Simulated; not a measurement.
# SnAuCe, PBE: a self-consistent calculation at fixed positions

Program: an electronic-structure code (development build), plane waves with its own PAW datasets. The cell is a known structure type with other elements put in, then strained and with its atoms displaced. It was generated, and needn't be a real material.

## Input

Lengths are in Å, energies in eV and positions fractional. Keys for the starting density, mixing and convergence are left out.

```yaml
crystal:
  lattice:
    - [-0.033441, 3.618387, 3.578226]
    - [3.568724, 0.021065, 3.523721]
    - [3.600427, 3.595584, -0.010638]
  atoms:
    - { symbol: Sn, position: [0.014384, 0.916417, 0.003739] }
    - { symbol: Au, position: [0.255344, 0.260758, 0.243829] }
    - { symbol: Ce, position: [0.526445, 0.478764, 0.519382] }
kpoints:
  mp_grid: { grid: [4, 5, 4], shift: [0.0, 0.0, 0.0] }
magnetization:
  spin_polarized: true
scf:
  occupations: { method: tetrahedron }
hamiltonian:
  pseudopotentials: { kind: paw }
  xc: pbe
basis:
  ecutwfc: 420
```

## Result

- Free energy: -25750.7978 eV per cell, -8583.5993 eV per atom (its zero depends on the PAW datasets)
- Valence electrons: 45
- k-points at the start of the run: 42
- Spin: collinear
- Total spin moment of the cell: about -1.0 μB

Electrons near each atom are the smooth valence density's integral over a sphere (radii in Å: Sn 1.40, Au 1.40, Ce 1.40). The spheres may overlap, only waves up to 11 Å⁻¹ are summed, and the values aren't ionic charges. The spin moments are the program's own, from other spheres that don't overlap.

| Atom | Electrons | Spin moment, μB |
|---|---|---|
| Sn 1 | 12.22 | 0.00 |
| Au 2 | 17.87 | 0.01 |
| Ce 3 | 9.27 | -0.94 |

Long-wave Fourier components of the smooth valence density, as the integral over the cell of the density times exp(-iG·r), in electrons:

| h k l | d, Å | Re | Im |
|---|---|---|---|
| 1 0 0 | 4.182 | 2.89 | -14.5 |
| 0 0 1 | 4.146 | 3.96 | -14.0 |
| 1 1 1 | 4.130 | 3.44 | 19.7 |
| 0 1 0 | 4.097 | 1.07 | -10.3 |
| 0 1 1 | 3.601 | 0.69 | 4.95 |
| 1 0 1 | 3.596 | 1.54 | -2.82 |
| 1 1 0 | 3.556 | 0.97 | 5.06 |
| 1 0 -1 | 2.553 | 20.1 | -1.33 |
| 1 -1 0 | 2.545 | 18.7 | -4.61 |
| 1 1 2 | 2.544 | 19.5 | 1.46 |
| 2 1 1 | 2.544 | 19.5 | 0.17 |
| 0 1 -1 | 2.513 | 18.6 | 3.31 |
| 1 2 1 | 2.507 | 16.9 | 4.12 |
| 1 -1 -1 | 2.182 | 2.63 | 5.15 |

This state isn't known to be the ground state. An open f shell has many self-consistent states, and a run often ends in a higher one.
